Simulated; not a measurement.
# Na2H2O4RhV, a composed functional: a self-consistent calculation at fixed positions

Program: an electronic-structure code (development build), plane waves with its own PAW datasets. The cell is a stack of two films. It was generated, and needn't be a real material.

## Input

Lengths are in Å, energies in eV and positions fractional. Keys for the starting density, mixing and convergence are left out.

```yaml
crystal:
  lattice:
    - [2.83628, 0.001791, -0.002791]
    - [-0.730756, -4.849418, 0.004461]
    - [-0.008282, -0.006564, 8.36586]
  atoms:
    - { symbol: Na, position: [0.261214, 0.758484, 0.200287] }
    - { symbol: Na, position: [0.769669, 0.8512, 0.522062] }
    - { symbol: H, position: [0.971748, 0.209583, 0.045286] }
    - { symbol: H, position: [0.513115, 0.296958, 0.365021] }
    - { symbol: O, position: [0.891458, 0.055705, 0.279363] }
    - { symbol: O, position: [0.42707, 0.15508, 0.596477] }
    - { symbol: O, position: [0.60868, 0.45058, 0.124011] }
    - { symbol: O, position: [0.110575, 0.533059, 0.443496] }
    - { symbol: Rh, position: [0.574846, 0.218218, 0.817569] }
    - { symbol: V, position: [0.063377, 0.723408, 0.816891] }
kpoints:
  mp_grid: { grid: [6, 4, 2], shift: [0.5, 0.0, 0.5] }
magnetization:
  spin_polarized: false
scf:
  occupations: { method: cold, width: 0.0371 }
  lower_state_search: "off"
hamiltonian:
  pseudopotentials: { kind: paw }
  xc: { exchange: { rpw86: 0.19, slater: 0.81 }, correlation: pbesol }
basis:
  ecutwfc: 420
```

## Result

- Free energy: -14296.1733 eV per cell, -1429.6173 eV per atom (its zero depends on the PAW datasets)
- Energy extrapolated to zero smearing: -14296.1732 eV per cell
- Valence electrons: 74
- k-points at the start of the run: 24
- Spin: not polarised

Electrons near each atom are the smooth valence density's integral over a sphere (radii in Å: Na 1.40, H 0.66, O 0.95, Rh 1.40, V 1.40). The spheres may overlap, only waves up to 11 Å⁻¹ are summed, and the values aren't ionic charges.

| Atom | Electrons |
|---|---|
| Na 1 | 8.91 |
| Na 2 | 8.98 |
| H 3 | 0.37 |
| H 4 | 0.30 |
| O 5 | 5.32 |
| O 6 | 5.44 |
| O 7 | 5.28 |
| O 8 | 5.30 |
| Rh 9 | 16.22 |
| V 10 | 11.74 |

Long-wave Fourier components of the smooth valence density, as its integral over the cell times exp(-iG·r), in electrons:

| h k l | d, Å | Re | Im |
|---|---|---|---|
| 0 0 1 | 8.366 | -1.27 | 9.02 |
| 0 1 0 | 4.849 | 3.69 | 2.54 |
| 0 1 1 | 4.198 | 2.74 | -0.24 |
| 0 1 -1 | 4.192 | -14.0 | -6.75 |
| 0 0 2 | 4.183 | -12.7 | 6.40 |
| 0 1 2 | 3.170 | -0.77 | 1.38 |
| 0 1 -2 | 3.165 | -5.82 | 1.98 |
| 1 0 0 | 2.804 | -1.83 | 2.38 |
| 0 0 3 | 2.789 | -29.4 | 1.51 |
| 1 0 -1 | 2.660 | 0.10 | 2.43 |
| 1 0 1 | 2.658 | -7.46 | -7.14 |
| 1 -1 0 | 2.602 | -10.2 | -11.9 |
| 1 -1 -1 | 2.486 | -21.2 | -4.58 |
| 1 -1 1 | 2.483 | 8.64 | -13.4 |

This state isn't known to be the ground state.
